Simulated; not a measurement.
# Ga2Co6Hf6, PBE: a self-consistent calculation at fixed positions

Program: an electronic-structure code (development build), plane waves with its own PAW datasets. The cell is a known structure type with other elements put in, at an estimated volume. It was generated, and needn't be a real material.

## Input

Lengths are in Å, energies in eV and positions fractional. Keys for the starting density, mixing and convergence are left out.

```yaml
crystal:
  lattice:
    - [3.88584, 0.0, 0.0]
    - [1.94292, -4.793295, 0.0]
    - [0.0, 0.0, -12.336453]
  atoms:
    - { symbol: Ga, position: [0.0, 0.0, 0.0] }
    - { symbol: Ga, position: [0.0, 0.0, 0.5] }
    - { symbol: Co, position: [0.6912, 0.6176, 0.75] }
    - { symbol: Co, position: [0.3088, 0.3824, 0.25] }
    - { symbol: Hf, position: [0.0017, 0.9966, 0.75] }
    - { symbol: Hf, position: [0.9983, 0.0034, 0.25] }
    - { symbol: Co, position: [0.5714, 0.8572, 0.9114] }
    - { symbol: Co, position: [0.4286, 0.1428, 0.4114] }
    - { symbol: Co, position: [0.4286, 0.1428, 0.0886] }
    - { symbol: Co, position: [0.5714, 0.8572, 0.5886] }
    - { symbol: Hf, position: [0.289, 0.422, 0.8959] }
    - { symbol: Hf, position: [0.711, 0.578, 0.3959] }
    - { symbol: Hf, position: [0.711, 0.578, 0.1041] }
    - { symbol: Hf, position: [0.289, 0.422, 0.6041] }
kpoints:
  mp_grid: { grid: [5, 4, 2], shift: [0.5, 0.0, 0.0] }
magnetization:
  spin_polarized: false
scf:
  occupations: { method: fermi_dirac }
  lower_state_search: "off"
hamiltonian:
  pseudopotentials: { kind: paw }
  xc: pbe
basis:
  ecutwfc: 420
```

## Result

- Free energy: -132656.3078 eV per cell, -9475.4506 eV per atom (its zero depends on the PAW datasets)
- Energy extrapolated to zero smearing: -132656.0676 eV per cell
- Valence electrons: 284
- k-points at the start of the run: 22
- Spin: not polarised

Electrons near each atom are the smooth valence density's integral over a sphere (radii in Å: Ga 1.40, Co 1.39, Hf 1.40). The spheres may overlap, only waves up to 11 Å⁻¹ are summed, and the values aren't ionic charges.

| Atom | Electrons |
|---|---|
| Ga 1 | 12.54 |
| Ga 2 | 12.54 |
| Co 3 | 16.96 |
| Co 4 | 16.96 |
| Hf 5 | 23.93 |
| Hf 6 | 23.93 |
| Co 7 | 17.09 |
| Co 8 | 17.09 |
| Co 9 | 17.09 |
| Co 10 | 17.09 |
| Hf 11 | 23.92 |
| Hf 12 | 23.92 |
| Hf 13 | 23.92 |
| Hf 14 | 23.92 |

Long-wave Fourier components of the smooth valence density, as its integral over the cell times exp(-iG·r), in electrons:

| h k l | d, Å | Re | Im |
|---|---|---|---|
| 0 0 2 | 6.168 | -2.54 | 0.00 |
| 0 1 0 | 4.793 | 4.14 | 0.00 |
| 0 1 1 | 4.468 | -20.8 | 0.00 |
| 0 1 -1 | 4.468 | 20.8 | 0.00 |
| 0 1 2 | 3.785 | -1.23 | 0.00 |
| 0 1 -2 | 3.785 | -1.23 | 0.00 |
| 1 0 0 | 3.601 | -19.7 | 0.00 |
| 1 1 0 | 3.601 | -19.7 | 0.00 |
| 1 0 1 | 3.457 | 7.45 | 0.00 |
| 1 0 -1 | 3.457 | -7.45 | 0.00 |
| 1 1 1 | 3.457 | -7.45 | 0.00 |
| 1 1 -1 | 3.457 | 7.45 | 0.00 |
| 0 1 3 | 3.121 | 8.93 | 0.00 |
| 0 1 -3 | 3.121 | -8.93 | 0.00 |

This state isn't known to be the ground state.
